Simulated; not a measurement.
# As2Mg2Na2, a composed functional: a self-consistent calculation at fixed positions

Program: an electronic-structure code (development build), plane waves with its own PAW datasets. The cell is strained, with displaced atoms. It was generated, and needn't be a real material.

## Input

Lengths are in Å, energies in eV and positions fractional. Keys for the starting density, mixing and convergence are left out.

```yaml
crystal:
  lattice:
    - [4.420885, -0.035621, -0.150857]
    - [-0.035621, 4.410003, 0.019469]
    - [-0.243516, 0.031427, 7.320463]
  atoms:
    - { symbol: As, position: [0.250273, 0.263433, 0.218732] }
    - { symbol: As, position: [0.751422, 0.759702, 0.779746] }
    - { symbol: Mg, position: [0.74902, 0.247912, 0.998178] }
    - { symbol: Mg, position: [0.214526, 0.742321, 0.999051] }
    - { symbol: Na, position: [0.243078, 0.261373, 0.633137] }
    - { symbol: Na, position: [0.749704, 0.767184, 0.380129] }
kpoints:
  mp_grid: { grid: [4, 4, 3], shift: [0.5, 0.0, 0.5] }
magnetization:
  spin_polarized: false
scf:
  occupations: { method: fermi_dirac }
  lower_state_search: "off"
hamiltonian:
  pseudopotentials: { kind: paw }
  xc:
    exchange: { pbe: { weight: 1.0, kappa: 0.854, mu: 0.2513 } }
    correlation: lda
basis:
  ecutwfc: 420
```

## Result

- Free energy: -16708.6323 eV per cell, -2784.7720 eV per atom (its zero depends on the PAW datasets)
- Energy extrapolated to zero smearing: -16708.6322 eV per cell
- Valence electrons: 68
- k-points at the start of the run: 24
- Spin: not polarised

Electrons near each atom are the smooth valence density's integral over a sphere (radii in Å: As 1.40, Mg 1.40, Na 1.40). The spheres may overlap, only waves up to 11 Å⁻¹ are summed, and the values aren't ionic charges.

| Atom | Electrons |
|---|---|
| As 1 | 14.17 |
| As 2 | 14.20 |
| Mg 3 | 8.99 |
| Mg 4 | 9.03 |
| Na 5 | 8.21 |
| Na 6 | 8.21 |

Long-wave Fourier components of the smooth valence density, as the integral over the cell of the density times exp(-iG·r), in electrons:

| h k l | d, Å | Re | Im |
|---|---|---|---|
| 0 0 1 | 7.308 | 12.1 | 0.67 |
| 1 0 0 | 4.413 | 2.17 | 0.21 |
| 0 1 0 | 4.410 | -0.31 | -0.01 |
| 1 0 -1 | 3.895 | 14.5 | -0.74 |
| 0 1 1 | 3.789 | -13.2 | 0.22 |
| 0 1 -1 | 3.762 | 12.0 | -1.28 |
| 1 0 1 | 3.670 | -10.9 | 0.03 |
| 0 0 2 | 3.654 | -6.18 | 0.08 |
| 1 -1 0 | 3.144 | 20.0 | 1.72 |
| 1 1 0 | 3.095 | -20.0 | 4.59 |
| 1 -1 -1 | 2.946 | -19.6 | -2.26 |
| 1 0 -2 | 2.912 | 22.1 | 1.42 |
| 1 1 -1 | 2.893 | 18.6 | 2.00 |
| 1 -1 1 | 2.833 | -18.8 | -1.62 |

This state isn't known to be the ground state.
